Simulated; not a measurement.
# SSr, a composed functional: a self-consistent calculation at fixed positions

Program: an electronic-structure code (development build), plane waves with its own PAW datasets. The cell is strained, with displaced atoms. It was generated, and needn't be a real material.

## Input

Lengths are in Å, energies in eV and positions fractional. Keys for the starting density, mixing and convergence are left out.

```yaml
crystal:
  lattice:
    - [0.01605, 2.979512, 2.94628]
    - [2.980291, -0.011852, 2.974182]
    - [2.997871, 3.024994, -0.029432]
  atoms:
    - { symbol: S, position: [0.08292, 0.01903, 0.058073] }
    - { symbol: Sr, position: [0.534458, 0.474422, 0.527792] }
kpoints:
  mp_grid: { grid: [3, 3, 3], shift: [0, 0, 0] }
magnetization:
  spin_polarized: false
scf:
  occupations: { method: fermi_dirac }
hamiltonian:
  pseudopotentials: { kind: paw }
  xc:
    exchange: pbe
    correlation: pbe
    exx: [{ coeff: 0.238, omega: 0.813 }, { coeff: 0.037 }]
basis:
  ecutwfc: 420
```

## Result

The hybrid ran on the mesh above. Its free energy and density were then corrected to a 5×5×5 mesh, by adding the change that a PBE run showed between the two meshes.

- Free energy: -4452.9903 eV per cell, -2226.4952 eV per atom (its zero depends on the PAW datasets)
- Valence electrons: 16
- k-points at the start of the run: 14
- Spin: not polarised

Electrons near each atom are the smooth valence density's integral over a sphere (radii in Å: S 1.32, Sr 1.40). The spheres may overlap, only waves up to 11 Å⁻¹ are summed, and the values aren't ionic charges.

| Atom | Electrons |
|---|---|
| S 1 | 5.43 |
| Sr 2 | 8.10 |

Long-wave Fourier components of the smooth valence density, as the integral over the cell of the density times exp(-iG·r), in electrons:

| h k l | d, Å | Re | Im |
|---|---|---|---|
| 0 0 1 | 3.486 | -2.17 | -0.28 |
| 0 1 0 | 3.458 | -1.98 | -1.28 |
| 1 1 1 | 3.440 | -3.47 | -1.63 |
| 1 0 0 | 3.416 | -2.34 | -0.52 |
| 1 0 1 | 3.008 | 6.04 | -3.93 |
| 0 1 1 | 2.981 | 7.00 | -1.35 |
| 1 1 0 | 2.974 | 6.74 | -1.89 |
| 0 1 -1 | 2.135 | 3.53 | 1.13 |
| 1 1 2 | 2.129 | 2.65 | -2.06 |
| 1 0 -1 | 2.106 | 3.55 | -0.26 |
| 1 -1 0 | 2.105 | 3.31 | -1.33 |
| 1 2 1 | 2.105 | 3.01 | -1.06 |
| 2 1 1 | 2.095 | 2.36 | -2.07 |
| 1 0 2 | 1.826 | -1.41 | 0.59 |

This state isn't known to be the ground state.
